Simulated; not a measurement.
# Rb4F4, r2SCAN: a self-consistent calculation at fixed positions

Program: an electronic-structure code (development build), plane waves with its own PAW datasets. The cell is strained, with displaced atoms. It was generated, and needn't be a real material.

## Input

Lengths are in Å, energies in eV and positions fractional. Keys for the starting density, mixing and convergence are left out.

```yaml
crystal:
  lattice:
    - [-5.618033, 0.149296, 0.048432]
    - [-0.048432, -0.069306, 5.356658]
    - [-2.982529, 5.552835, 2.633238]
  atoms:
    - { symbol: Rb, position: [0.001591, 0.000867, 0.038818] }
    - { symbol: Rb, position: [0.500659, 0.513193, 0.004126] }
    - { symbol: Rb, position: [0.224313, 0.764982, 0.475907] }
    - { symbol: Rb, position: [0.780492, 0.224201, 0.476784] }
    - { symbol: F, position: [0.284099, 0.277821, 0.497624] }
    - { symbol: F, position: [0.743776, 0.75594, 0.500479] }
    - { symbol: F, position: [0.01204, 0.533069, 0.007658] }
    - { symbol: F, position: [0.545059, 0.043881, 0.939138] }
kpoints:
  mp_grid: { grid: [4, 4, 3], shift: [0.5, 0.5, 0.0] }
magnetization:
  spin_polarized: false
scf:
  occupations: { method: fermi_dirac }
  lower_state_search: "off"
hamiltonian:
  pseudopotentials: { kind: paw }
  xc: r2scan
basis:
  ecutwfc: 500
```

## Result

- Free energy: -16361.6567 eV per cell, -2045.2071 eV per atom (its zero depends on the PAW datasets)
- Energy extrapolated to zero smearing: -16361.6567 eV per cell
- Valence electrons: 64
- k-points at the start of the run: 24
- Spin: not polarised

Electrons near each atom are the smooth valence density's integral over a sphere (radii in Å: Rb 1.40, F 0.96). The spheres may overlap, only waves up to 11 Å⁻¹ are summed, and the values aren't ionic charges.

| Atom | Electrons |
|---|---|
| Rb 1 | 7.52 |
| Rb 2 | 7.51 |
| Rb 3 | 7.50 |
| Rb 4 | 7.55 |
| F 5 | 6.72 |
| F 6 | 6.75 |
| F 7 | 6.73 |
| F 8 | 6.73 |

Long-wave Fourier components of the smooth valence density, as the integral over the cell of the density times exp(-iG·r), in electrons:

| h k l | d, Å | Re | Im |
|---|---|---|---|
| 0 0 1 | 5.505 | -0.56 | -1.72 |
| 1 0 1 | 5.112 | -0.97 | -3.42 |
| 1 0 0 | 4.894 | 0.83 | 1.45 |
| 0 1 0 | 4.866 | 0.63 | 0.15 |
| 0 1 1 | 4.767 | -0.76 | 1.18 |
| 1 1 1 | 3.910 | -0.06 | -3.02 |
| 1 -1 0 | 3.838 | 0.55 | 0.38 |
| 1 -1 1 | 3.234 | -5.15 | -2.91 |
| 1 1 2 | 3.216 | -5.20 | 3.02 |
| 1 1 0 | 3.161 | -3.65 | 6.51 |
| 1 0 2 | 3.151 | 0.35 | -4.96 |
| 1 -1 -1 | 3.069 | -5.60 | 0.85 |
| 0 1 -1 | 3.065 | -1.47 | -1.27 |
| 1 0 -1 | 2.998 | 1.12 | 4.28 |

This state isn't known to be the ground state.
